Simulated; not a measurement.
# Ce2Si2C8, r2SCAN: a self-consistent calculation at fixed positions

Program: an electronic-structure code (development build), plane waves with its own PAW datasets. The cell is a slab in vacuum. It was generated, and needn't be a real material.

## Input

Lengths are in Å, energies in eV and positions fractional. Keys for the starting density, mixing and convergence are left out.

```yaml
crystal:
  lattice:
    - [5.766163, 0.0, 0.0]
    - [-1.653322, -5.673749, 0.0]
    - [0.0, 0.0, 14.360857]
  atoms:
    - { symbol: Ce, position: [0.509043, 0.484373, 0.175219] }
    - { symbol: Ce, position: [0.906717, 0.109463, 0.255441] }
    - { symbol: Si, position: [0.727026, 0.264061, 0.018759] }
    - { symbol: Si, position: [0.116537, 0.890495, 0.096121] }
    - { symbol: C, position: [0.664445, 0.354619, 0.305098] }
    - { symbol: C, position: [0.54388, 0.811385, 0.285072] }
    - { symbol: C, position: [0.306874, 0.711201, 0.099023] }
    - { symbol: C, position: [0.191734, 0.460191, 0.278815] }
    - { symbol: C, position: [0.75774, 0.248256, 0.131359] }
    - { symbol: C, position: [0.222413, 0.133876, 0.151078] }
    - { symbol: C, position: [0.548361, 0.45605, 0.013326] }
    - { symbol: C, position: [0.856259, 0.787468, 0.150482] }
kpoints:
  mp_grid: { grid: [3, 3, 1], shift: [0.0, 0.0, 0.0] }
magnetization:
  spin_polarized: false
scf:
  occupations: { method: gaussian, width: 0.0244 }
  lower_state_search: standard
hamiltonian:
  pseudopotentials: { kind: paw }
  xc: r2scan
basis:
  ecutwfc: 500
```

## Result

- Free energy: -16437.1552 eV per cell, -1369.7629 eV per atom (its zero depends on the PAW datasets)
- Energy extrapolated to zero smearing: -16437.1548 eV per cell
- Valence electrons: 64
- k-points at the start of the run: 5
- Spin: not polarised

Electrons near each atom are the smooth valence density's integral over a sphere (radii in Å: Ce 1.40, Si 1.40, C 1.06). The spheres may overlap, only waves up to 11 Å⁻¹ are summed, and the values aren't ionic charges.

| Atom | Electrons |
|---|---|
| Ce 1 | 9.92 |
| Ce 2 | 9.72 |
| Si 3 | 4.29 |
| Si 4 | 5.29 |
| C 5 | 3.23 |
| C 6 | 3.17 |
| C 7 | 3.54 |
| C 8 | 3.28 |
| C 9 | 3.88 |
| C 10 | 3.92 |
| C 11 | 3.50 |
| C 12 | 3.82 |

Long-wave Fourier components of the smooth valence density, as its integral over the cell times exp(-iG·r), in electrons:

| h k l | d, Å | Re | Im |
|---|---|---|---|
| 0 0 1 | 14.361 | 23.0 | -47.3 |
| 0 0 2 | 7.180 | -18.9 | -20.7 |
| 0 1 0 | 5.674 | -5.51 | -8.19 |
| 1 0 0 | 5.536 | -5.46 | 7.46 |
| 0 1 1 | 5.277 | -9.61 | 0.99 |
| 0 1 -1 | 5.277 | 2.20 | -3.27 |
| 1 0 1 | 5.165 | 0.89 | 2.66 |
| 1 0 -1 | 5.165 | -9.35 | -0.87 |
| 0 0 3 | 4.787 | -6.03 | 5.07 |
| 1 -1 0 | 4.669 | 8.68 | 3.97 |
| 0 1 2 | 4.452 | -0.60 | 5.26 |
| 0 1 -2 | 4.452 | -3.26 | 2.36 |
| 1 -1 1 | 4.440 | 10.4 | -12.9 |
| 1 -1 -1 | 4.440 | -2.94 | 2.73 |

This state isn't known to be the ground state.
